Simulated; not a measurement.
# I2Ba2H2, a composed functional: a self-consistent calculation at fixed positions

Program: an electronic-structure code (development build), plane waves with its own PAW datasets. The cell is a known structure type with other elements put in, at an estimated volume, with no exact symmetry. It was generated, and needn't be a real material.

## Input

Lengths are in Å, energies in eV and positions fractional. Keys for the starting density, mixing and convergence are left out.

```yaml
crystal:
  lattice:
    - [4.77558431, -0.03887976, -0.01241736]
    - [-0.03887976, 4.80833078, -0.00691518]
    - [-0.020412, -0.01136785, 7.79534512]
  atoms:
    - { symbol: I, position: [0.200676, 0.236233, 0.661915] }
    - { symbol: I, position: [0.713472, 0.797607, 0.342136] }
    - { symbol: Ba, position: [0.22247, 0.281784, 0.194453] }
    - { symbol: Ba, position: [0.679264, 0.760811, 0.82817] }
    - { symbol: H, position: [0.789588, 0.286636, 0.949621] }
    - { symbol: H, position: [0.213713, 0.725382, 0.970007] }
kpoints:
  mp_grid: { grid: [4, 4, 3], shift: [0.5, 0.5, 0.5] }
magnetization:
  spin_polarized: false
scf:
  occupations: { method: fermi_dirac }
  lower_state_search: "off"
hamiltonian:
  pseudopotentials: { kind: paw }
  xc: { exchange: r2scan, correlation: pbesol }
basis:
  ecutwfc: 500
```

## Result

- Free energy: -27065.6411 eV per cell, -4510.9402 eV per atom (its zero depends on the PAW datasets)
- Energy extrapolated to zero smearing: -27065.6411 eV per cell
- Valence electrons: 56
- k-points at the start of the run: 24
- Spin: not polarised

Electrons near each atom are the smooth valence density's integral over a sphere (radii in Å: I 1.40, Ba 1.40, H 0.66). The spheres may overlap, only waves up to 11 Å⁻¹ are summed, and the values aren't ionic charges.

| Atom | Electrons |
|---|---|
| I 1 | 15.16 |
| I 2 | 15.16 |
| Ba 3 | 7.30 |
| Ba 4 | 7.33 |
| H 5 | 0.64 |
| H 6 | 0.64 |

Long-wave Fourier components of the smooth valence density, as its integral over the cell times exp(-iG·r), in electrons:

| h k l | d, Å | Re | Im |
|---|---|---|---|
| 0 0 1 | 7.795 | -8.08 | 0.35 |
| 0 1 0 | 4.808 | 4.02 | -0.43 |
| 1 0 0 | 4.775 | -0.04 | -0.22 |
| 0 1 -1 | 4.098 | -14.7 | 1.81 |
| 0 1 1 | 4.087 | 8.29 | -0.16 |
| 1 0 -1 | 4.081 | -12.1 | -2.86 |
| 1 0 1 | 4.062 | 10.6 | 3.03 |
| 0 0 2 | 3.898 | -15.3 | 2.12 |
| 1 -1 0 | 3.416 | 26.4 | 11.7 |
| 1 1 0 | 3.361 | -27.6 | -4.97 |
| 1 -1 -1 | 3.131 | -11.5 | -3.16 |
| 1 -1 1 | 3.127 | -7.24 | -2.54 |
| 1 1 -1 | 3.093 | 4.15 | -0.25 |
| 1 1 1 | 3.080 | 14.7 | 2.38 |

This state isn't known to be the ground state.
